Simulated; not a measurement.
# Y4Pd12, a composed functional +U: a self-consistent calculation at fixed positions

Program: an electronic-structure code (development build), plane waves with its own PAW datasets. The cell is a slab in vacuum. It was generated, and needn't be a real material.

## Input

Lengths are in Å, energies in eV and positions fractional. Keys for the starting density, mixing and convergence are left out.

```yaml
crystal:
  lattice:
    - [4.116651, 0.0, 0.0]
    - [0.040032, 4.090858, 0.0]
    - [0.0, 0.0, 31.30190114]
  atoms:
    - { symbol: "Y", position: [0.99505, 0.994223, 0.2762957] }
    - { symbol: "Y", position: [0.002319, 0.012772, 0.40195521] }
    - { symbol: "Y", position: [0.010865, 0.092289, 0.53306847] }
    - { symbol: "Y", position: [0.030536, 0.110488, 0.66198222] }
    - { symbol: Pd, position: [0.551484, 0.005962, 0.34006638] }
    - { symbol: Pd, position: [0.516515, 0.079245, 0.47006821] }
    - { symbol: Pd, position: [0.536409, 0.096096, 0.6011306] }
    - { symbol: Pd, position: [0.538917, 0.088751, 0.72829508] }
    - { symbol: Pd, position: [0.502681, 0.512367, 0.271549] }
    - { symbol: Pd, position: [0.510686, 0.547726, 0.4018068] }
    - { symbol: Pd, position: [0.555586, 0.55621, 0.53628352] }
    - { symbol: Pd, position: [0.509099, 0.5761, 0.66417756] }
    - { symbol: Pd, position: [0.032236, 0.492972, 0.3387415] }
    - { symbol: Pd, position: [0.030039, 0.537798, 0.47398363] }
    - { symbol: Pd, position: [0.036855, 0.56955, 0.60194937] }
    - { symbol: Pd, position: [0.061886, 0.622953, 0.728451] }
kpoints:
  mp_grid: { grid: [5, 5, 1], shift: [0.0, 0.0, 0.0] }
magnetization:
  spin_polarized: false
scf:
  occupations: { method: gaussian, width: 0.0197 }
  lower_state_search: "off"
hamiltonian:
  pseudopotentials: { kind: paw }
  xc: { exchange: { rpw86: 0.37, rpbe: 0.63 }, correlation: pbesol }
  hubbard:
    projectors: all-electron-ortho-atomic
    sites: [{ species: Pd, l: d, u_eff: 2.37 }]
efield:
  axis: 3
  dipole_correction: true
basis:
  ecutwfc: 420
```

## Result

- Free energy: -99537.3952 eV per cell, -6221.0872 eV per atom (its zero depends on the PAW datasets)
- Energy extrapolated to zero smearing: -99537.3945 eV per cell
- Valence electrons: 260
- k-points at the start of the run: 13
- Spin: not polarised

Electrons near each atom are the smooth valence density's integral over a sphere (radii in Å: Y 1.40, Pd 1.40). The spheres may overlap, only waves up to 11 Å⁻¹ are summed, and the values aren't ionic charges.

| Atom | Electrons |
|---|---|
| Y 1 | 8.90 |
| Y 2 | 9.01 |
| Y 3 | 9.07 |
| Y 4 | 9.05 |
| Pd 5 | 17.47 |
| Pd 6 | 17.39 |
| Pd 7 | 17.44 |
| Pd 8 | 17.21 |
| Pd 9 | 17.31 |
| Pd 10 | 17.40 |
| Pd 11 | 17.44 |
| Pd 12 | 17.44 |
| Pd 13 | 17.45 |
| Pd 14 | 17.43 |
| Pd 15 | 17.45 |
| Pd 16 | 17.21 |

Eigenvalues of the Hubbard occupation matrices (for one spin):

- Pd 5 4d: 0.94 0.94 0.95 0.95 0.96
- Pd 6 4d: 0.94 0.95 0.95 0.95 0.97
- Pd 7 4d: 0.94 0.95 0.95 0.95 0.96
- Pd 8 4d: 0.95 0.95 0.96 0.97 0.97
- Pd 9 4d: 0.94 0.95 0.96 0.96 0.97
- Pd 10 4d: 0.94 0.95 0.95 0.95 0.96
- Pd 11 4d: 0.94 0.95 0.95 0.95 0.96
- Pd 12 4d: 0.94 0.95 0.95 0.95 0.97
- Pd 13 4d: 0.94 0.95 0.95 0.95 0.96
- Pd 14 4d: 0.94 0.95 0.95 0.95 0.97
- Pd 15 4d: 0.94 0.95 0.95 0.95 0.96
- Pd 16 4d: 0.95 0.95 0.96 0.97 0.97

Long-wave Fourier components of the smooth valence density, as its integral over the cell times exp(-iG·r), in electrons:

| h k l | d, Å | Re | Im |
|---|---|---|---|
| 0 0 1 | 31.302 | -159 | 6.04 |
| 0 0 2 | 15.651 | -11.1 | -1.52 |
| 0 0 3 | 10.434 | 54.9 | -3.58 |
| 0 0 4 | 7.825 | 8.43 | -2.58 |
| 0 0 5 | 6.260 | -32.5 | 8.75 |
| 0 0 6 | 5.217 | -5.59 | 2.45 |
| 0 0 7 | 4.472 | 13.7 | -22.3 |
| 1 0 0 | 4.117 | -28.4 | 3.69 |
| 0 1 0 | 4.091 | -29.1 | 3.81 |
| 1 0 1 | 4.081 | 20.0 | -1.30 |
| 1 0 -1 | 4.081 | 12.9 | -7.13 |
| 0 1 1 | 4.056 | 17.3 | 4.27 |
| 0 1 -1 | 4.056 | 20.3 | -3.93 |
| 1 0 2 | 3.981 | 1.73 | 4.91 |

This state isn't known to be the ground state.
